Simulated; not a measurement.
# InO6N2, r2SCAN: a self-consistent calculation at fixed positions

Program: an electronic-structure code (development build), plane waves with its own PAW datasets. The cell is a crystal's, with a point defect. It was generated, and needn't be a real material.

## Input

Lengths are in Å, energies in eV and positions fractional. Keys for the starting density, mixing and convergence are left out.

```yaml
crystal:
  lattice:
    - [2.521645, 4.377991, -0.041485]
    - [-2.438579, 4.330033, -0.060116]
    - [-2.446384, 1.36475, 5.315031]
  atoms:
    - { symbol: In, position: [0.501938, 0.016165, 0.506909] }
    - { symbol: O, position: [0.971701, 0.78127, 0.744518] }
    - { symbol: O, position: [0.268309, 0.209482, 0.762871] }
    - { symbol: O, position: [0.517587, 0.537048, 0.736673] }
    - { symbol: O, position: [0.041474, 0.186553, 0.237793] }
    - { symbol: O, position: [0.735371, 0.770301, 0.262335] }
    - { symbol: O, position: [0.468918, 0.472464, 0.244992] }
    - { symbol: "N", position: [0.249037, 0.479583, 0.743412] }
    - { symbol: "N", position: [0.753075, 0.510189, 0.237166] }
kpoints:
  mp_grid: { grid: [4, 5, 4], shift: [0.0, 0.5, 0.0] }
magnetization:
  spin_polarized: false
scf:
  occupations: { method: fermi_dirac }
  lower_state_search: "off"
hamiltonian:
  pseudopotentials: { kind: paw }
  xc: r2scan
basis:
  ecutwfc: 500
```

## Result

- Free energy: -9777.7719 eV per cell, -1086.4191 eV per atom (its zero depends on the PAW datasets)
- Energy extrapolated to zero smearing: -9777.7271 eV per cell
- Valence electrons: 59
- k-points at the start of the run: 42
- Spin: not polarised

Electrons near each atom are the smooth valence density's integral over a sphere (radii in Å: In 1.40, O 0.95, N 1.02). The spheres may overlap, only waves up to 11 Å⁻¹ are summed, and the values aren't ionic charges.

| Atom | Electrons |
|---|---|
| In 1 | 11.42 |
| O 2 | 5.64 |
| O 3 | 5.94 |
| O 4 | 5.56 |
| O 5 | 5.50 |
| O 6 | 5.81 |
| O 7 | 5.57 |
| N 8 | 5.61 |
| N 9 | 5.26 |

Long-wave Fourier components of the smooth valence density, as its integral over the cell times exp(-iG·r), in electrons:

| h k l | d, Å | Re | Im |
|---|---|---|---|
| 0 0 1 | 5.340 | -10.1 | 0.37 |
| 1 1 0 | 4.225 | -9.59 | 0.65 |
| 1 0 0 | 4.189 | -10.3 | -0.67 |
| 0 1 1 | 4.111 | -9.98 | -0.32 |
| 1 0 -1 | 3.827 | -3.75 | -0.17 |
| 0 1 0 | 3.800 | -3.10 | -0.38 |
| 1 1 1 | 3.787 | -3.88 | -2.87 |
| 1 1 -1 | 2.982 | 17.8 | -0.67 |
| 1 0 1 | 2.938 | 18.8 | -0.93 |
| 0 1 2 | 2.896 | 16.8 | -0.20 |
| 0 0 2 | 2.670 | -22.2 | -1.81 |
| 0 1 -1 | 2.586 | -5.53 | -0.53 |
| 1 0 -2 | 2.585 | -5.88 | 0.26 |
| 1 1 2 | 2.552 | -6.56 | -0.58 |

This state isn't known to be the ground state.
